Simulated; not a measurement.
# Na2As4In2K4, revPBE: a self-consistent calculation at fixed positions

Program: an electronic-structure code (development build), plane waves with its own PAW datasets. The cell is strained, with displaced atoms. It was generated, and needn't be a real material.

## Input

Lengths are in Å, energies in eV and positions fractional. Keys for the starting density, mixing and convergence are left out.

```yaml
crystal:
  lattice:
    - [0.04608, 0.108894, 6.693377]
    - [6.753963, -0.017262, 0.045999]
    - [3.334453, 7.450346, -3.200971]
  atoms:
    - { symbol: Na, position: [0.247832, 0.980737, 0.021678] }
    - { symbol: Na, position: [0.749297, 0.993314, 0.988234] }
    - { symbol: As, position: [0.633696, 0.590979, 0.205327] }
    - { symbol: As, position: [0.400278, 0.389626, 0.774657] }
    - { symbol: As, position: [0.90063, 0.789326, 0.815816] }
    - { symbol: As, position: [0.13567, 0.140763, 0.244602] }
    - { symbol: In, position: [0.725913, 0.497569, 0.99296] }
    - { symbol: In, position: [0.223046, 0.4942, 0.981274] }
    - { symbol: K, position: [0.804129, 0.445635, 0.655877] }
    - { symbol: K, position: [0.181433, 0.570225, 0.382299] }
    - { symbol: K, position: [0.640733, 0.073165, 0.345825] }
    - { symbol: K, position: [0.330427, 0.930378, 0.633492] }
kpoints:
  mp_grid: { grid: [3, 3, 3], shift: [0.0, 0.5, 0.5] }
magnetization:
  spin_polarized: false
scf:
  occupations: { method: fermi_dirac }
  lower_state_search: "off"
hamiltonian:
  pseudopotentials: { kind: paw }
  xc: revpbe
basis:
  ecutwfc: 420
```

## Result

- Free energy: -39793.2909 eV per cell, -3316.1076 eV per atom (its zero depends on the PAW datasets)
- Energy extrapolated to zero smearing: -39793.2904 eV per cell
- Valence electrons: 140
- k-points at the start of the run: 14
- Spin: not polarised

Electrons near each atom are the smooth valence density's integral over a sphere (radii in Å: Na 1.40, As 1.40, In 1.40, K 1.40). The spheres may overlap, only waves up to 11 Å⁻¹ are summed, and the values aren't ionic charges.

| Atom | Electrons |
|---|---|
| Na 1 | 8.31 |
| Na 2 | 8.34 |
| As 3 | 14.11 |
| As 4 | 14.09 |
| As 5 | 14.20 |
| As 6 | 14.00 |
| In 7 | 11.61 |
| In 8 | 11.47 |
| K 9 | 7.88 |
| K 10 | 7.87 |
| K 11 | 7.87 |
| K 12 | 7.88 |

Long-wave Fourier components of the smooth valence density, as the integral over the cell of the density times exp(-iG·r), in electrons:

| h k l | d, Å | Re | Im |
|---|---|---|---|
| 0 0 1 | 7.510 | 32.2 | 1.03 |
| 1 0 0 | 6.187 | -2.60 | -0.66 |
| 0 1 0 | 6.172 | -16.4 | 2.60 |
| 0 1 1 | 6.147 | -16.3 | -3.84 |
| 1 0 -1 | 6.039 | 3.80 | 6.50 |
| 1 1 0 | 4.786 | -3.24 | -1.13 |
| 1 -1 -1 | 4.720 | 6.85 | -1.47 |
| 1 0 1 | 4.073 | 0.37 | 6.09 |
| 1 1 1 | 4.072 | -27.6 | 1.68 |
| 1 -1 0 | 4.046 | 24.7 | -13.2 |
| 0 1 -1 | 4.033 | 0.72 | 12.5 |
| 0 1 2 | 4.012 | 0.66 | 5.32 |
| 1 1 -1 | 4.001 | 28.4 | 2.62 |
| 1 -1 -2 | 3.949 | -21.3 | 7.93 |

This state isn't known to be the ground state.
